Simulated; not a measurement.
# GaHSnBa, a composed functional: a self-consistent calculation at fixed positions

Program: an electronic-structure code (development build), plane waves with its own PAW datasets. The cell matches entry 4124025 of the Crystallography Open Database, at 1.010 times its volume per atom.

## Input

Lengths are in Å, energies in eV and positions fractional. Keys for the starting density, mixing and convergence are left out.

```yaml
crystal:
  lattice:
    - [4.6065749, 0.0, 0.0]
    - [-2.30328745, 3.98941185, 0.0]
    - [0.0, 0.0, 5.44363232]
  atoms:
    - { symbol: Ga, position: [0.6667, 0.3333, 0.5877] }
    - { symbol: H, position: [0.6667, 0.3333, 0.9092] }
    - { symbol: Sn, position: [0.3333, 0.6667, 0.4594] }
    - { symbol: Ba, position: [0.0, 0.0, 0.0] }
kpoints:
  mp_grid: { grid: [3, 3, 2], shift: [0, 0, 0] }
magnetization:
  spin_polarized: false
scf:
  occupations: { method: methfessel_paxton, width: 0.0286 }
hamiltonian:
  pseudopotentials: { kind: paw }
  xc:
    exchange: pbe
    correlation: pbe
    exx: [{ coeff: 0.251, omega: 1.17 }, { coeff: 0.043 }]
basis:
  ecutwfc: 420
```

## Result

The hybrid ran on the mesh above. Its free energy and density were then corrected to a 5×5×4 mesh, by adding the change that a PBE run showed between the two meshes.

- Free energy: -15782.3125 eV per cell, -3945.5781 eV per atom (its zero depends on the PAW datasets)
- Valence electrons: 38
- k-points at the start of the run: 8
- Spin: not polarised

Electrons near each atom are the smooth valence density's integral over a sphere (radii in Å: Ga 1.40, H 0.66, Sn 1.40, Ba 1.40). The spheres may overlap, only waves up to 11 Å⁻¹ are summed, and the values aren't ionic charges.

| Atom | Electrons |
|---|---|
| Ga 1 | 12.04 |
| H 2 | 0.66 |
| Sn 3 | 12.33 |
| Ba 4 | 7.34 |

Long-wave Fourier components of the smooth valence density, as its integral over the cell times exp(-iG·r), in electrons:

| h k l | d, Å | Re | Im |
|---|---|---|---|
| 0 0 1 | 5.444 | -13.4 | 3.53 |
| 1 0 0 | 3.989 | -5.54 | 0.95 |
| 0 1 0 | 3.989 | -5.54 | -0.95 |
| 1 -1 0 | 3.989 | -5.55 | -0.95 |
| 0 1 1 | 3.218 | 18.2 | -2.40 |
| 0 1 -1 | 3.218 | 5.16 | 0.70 |
| 1 0 1 | 3.218 | 5.16 | -0.70 |
| 1 0 -1 | 3.218 | 18.2 | 2.40 |
| 1 -1 1 | 3.218 | 18.3 | -2.40 |
| 1 -1 -1 | 3.218 | 5.17 | 0.70 |
| 0 0 2 | 2.722 | 13.4 | -3.45 |
| 1 1 0 | 2.303 | 16.2 | 0.00 |
| 2 -1 0 | 2.303 | 16.2 | 0.00 |
| 1 -2 0 | 2.303 | 16.2 | 0.00 |

This state isn't known to be the ground state.
